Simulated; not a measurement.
# Li5Ge2Au2Ir3Eu, revPBE: a self-consistent calculation at fixed positions

Program: an electronic-structure code (development build), plane waves with its own PAW datasets. The cell is a stack of two films. It was generated, and needn't be a real material.

## Input

Lengths are in Å, energies in eV and positions fractional. Keys for the starting density, mixing and convergence are left out.

```yaml
crystal:
  lattice:
    - [5.964313, -0.27227, 0.146924]
    - [-0.192524, 4.264323, 0.016439]
    - [0.194595, 0.030791, 8.222877]
  atoms:
    - { symbol: Li, position: [0.827685, 0.37217, 0.115074] }
    - { symbol: Li, position: [0.313608, 0.820963, 0.431266] }
    - { symbol: Li, position: [0.102625, 0.851508, 0.147644] }
    - { symbol: Li, position: [0.565827, 0.363621, 0.400881] }
    - { symbol: Ge, position: [0.597866, 0.900486, 0.15196] }
    - { symbol: Ge, position: [0.094216, 0.342874, 0.449669] }
    - { symbol: Au, position: [0.302236, 0.371676, 0.133614] }
    - { symbol: Au, position: [0.831833, 0.920312, 0.418411] }
    - { symbol: Ir, position: [0.083956, 0.789627, 0.840295] }
    - { symbol: Ir, position: [0.365545, 0.255661, 0.679526] }
    - { symbol: Ir, position: [0.855604, 0.271063, 0.679969] }
    - { symbol: Li, position: [0.096063, 0.27058, 0.86554] }
    - { symbol: Eu, position: [0.583997, 0.749343, 0.845372] }
kpoints:
  mp_grid: { grid: [3, 4, 3], shift: [0.0, 0.0, 0.0] }
magnetization:
  spin_polarized: false
scf:
  occupations: { method: cold, width: 0.129 }
  lower_state_search: "off"
hamiltonian:
  pseudopotentials: { kind: paw }
  xc: revpbe
basis:
  ecutwfc: 420
```

## Result

- Free energy: -80544.4362 eV per cell, -6195.7259 eV per atom (its zero depends on the PAW datasets)
- Energy extrapolated to zero smearing: -80544.4214 eV per cell
- Valence electrons: 149
- k-points at the start of the run: 19
- Spin: not polarised

Electrons near each atom are the smooth valence density's integral over a sphere (radii in Å: Li 1.40, Ge 1.40, Au 1.40, Ir 1.40, Eu 1.40). The spheres may overlap, only waves up to 11 Å⁻¹ are summed, and the values aren't ionic charges.

| Atom | Electrons |
|---|---|
| Li 1 | 2.81 |
| Li 2 | 2.91 |
| Li 3 | 3.18 |
| Li 4 | 3.00 |
| Ge 5 | 13.05 |
| Ge 6 | 13.41 |
| Au 7 | 17.87 |
| Au 8 | 18.03 |
| Ir 9 | 15.89 |
| Ir 10 | 15.93 |
| Ir 11 | 16.03 |
| Li 12 | 5.06 |
| Eu 13 | 14.95 |

Long-wave Fourier components of the smooth valence density, as its integral over the cell times exp(-iG·r), in electrons:

| h k l | d, Å | Re | Im |
|---|---|---|---|
| 0 0 1 | 8.215 | -3.90 | 13.2 |
| 1 0 0 | 5.941 | 4.67 | -2.75 |
| 1 0 1 | 4.930 | -19.0 | -4.99 |
| 1 0 -1 | 4.706 | -18.6 | -16.2 |
| 0 1 0 | 4.251 | 5.70 | -8.90 |
| 0 0 2 | 4.108 | -13.0 | -1.14 |
| 0 1 1 | 3.792 | -1.65 | 17.6 |
| 0 1 -1 | 3.759 | -6.29 | 24.2 |
| 1 -1 0 | 3.616 | 19.3 | 27.6 |
| 1 0 2 | 3.459 | 1.36 | 20.8 |
| 1 -1 1 | 3.335 | 15.3 | -12.9 |
| 1 1 0 | 3.317 | -18.9 | 15.1 |
| 1 0 -2 | 3.304 | 21.0 | -19.4 |
| 1 -1 -1 | 3.285 | -17.9 | 2.74 |

This state isn't known to be the ground state.
